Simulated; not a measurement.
# Fe4Gd2, PBEsol: a self-consistent calculation at fixed positions

Program: an electronic-structure code (development build), plane waves with its own PAW datasets. The cell is a known structure type with other elements put in, at an estimated volume. It was generated, and needn't be a real material.

## Input

Lengths are in Å, energies in eV and positions fractional. Keys for the starting density, mixing and convergence are left out.

```yaml
crystal:
  lattice:
    - [0.0, 3.71042, 3.71042]
    - [3.71042, 0.0, 3.71042]
    - [3.71042, 3.71042, 0.0]
  atoms:
    - { symbol: Fe, position: [0.625, 0.625, 0.625] }
    - { symbol: Fe, position: [0.125, 0.625, 0.625] }
    - { symbol: Fe, position: [0.625, 0.625, 0.125] }
    - { symbol: Fe, position: [0.625, 0.125, 0.625] }
    - { symbol: Gd, position: [0.0, 0.0, 0.0] }
    - { symbol: Gd, position: [0.25, 0.25, 0.25] }
kpoints:
  mp_grid: { grid: [4, 4, 4], shift: [0.0, 0.0, 0.0] }
magnetization:
  spin_polarized: false
scf:
  occupations: { method: methfessel_paxton, width: 0.2296 }
  lower_state_search: "off"
hamiltonian:
  pseudopotentials: { kind: paw }
  xc: pbesol
basis:
  ecutwfc: 420
```

## Result

- Free energy: -36235.4746 eV per cell, -6039.2458 eV per atom (its zero depends on the PAW datasets)
- Energy extrapolated to zero smearing: -36235.3937 eV per cell
- Valence electrons: 100
- k-points at the start of the run: 8
- Spin: not polarised

Electrons near each atom are the smooth valence density's integral over a sphere (radii in Å: Fe 1.40, Gd 1.40). The spheres may overlap, only waves up to 11 Å⁻¹ are summed, and the values aren't ionic charges.

| Atom | Electrons |
|---|---|
| Fe 1 | 15.59 |
| Fe 2 | 15.59 |
| Fe 3 | 15.59 |
| Fe 4 | 15.59 |
| Gd 5 | 15.98 |
| Gd 6 | 15.98 |

Long-wave Fourier components of the smooth valence density, as its integral over the cell times exp(-iG·r), in electrons:

| h k l | d, Å | Re | Im |
|---|---|---|---|
| 0 0 1 | 4.284 | -5.56 | 5.56 |
| 0 1 0 | 4.284 | -5.56 | 5.56 |
| 1 0 0 | 4.284 | -5.56 | 5.56 |
| 1 1 1 | 4.284 | -5.56 | -5.56 |
| 0 1 -1 | 2.624 | 18.4 | 0.00 |
| 1 0 -1 | 2.624 | 18.4 | 0.00 |
| 1 1 2 | 2.624 | 18.4 | 0.00 |
| 1 -1 0 | 2.624 | 18.4 | 0.00 |
| 1 2 1 | 2.624 | 18.4 | 0.00 |
| 2 1 1 | 2.624 | 18.4 | 0.00 |
| 1 1 -1 | 2.237 | 20.8 | -20.8 |
| 1 2 0 | 2.237 | 20.8 | 20.8 |
| 2 1 0 | 2.237 | 20.8 | 20.8 |
| 2 2 1 | 2.237 | 20.8 | -20.8 |

This state isn't known to be the ground state.
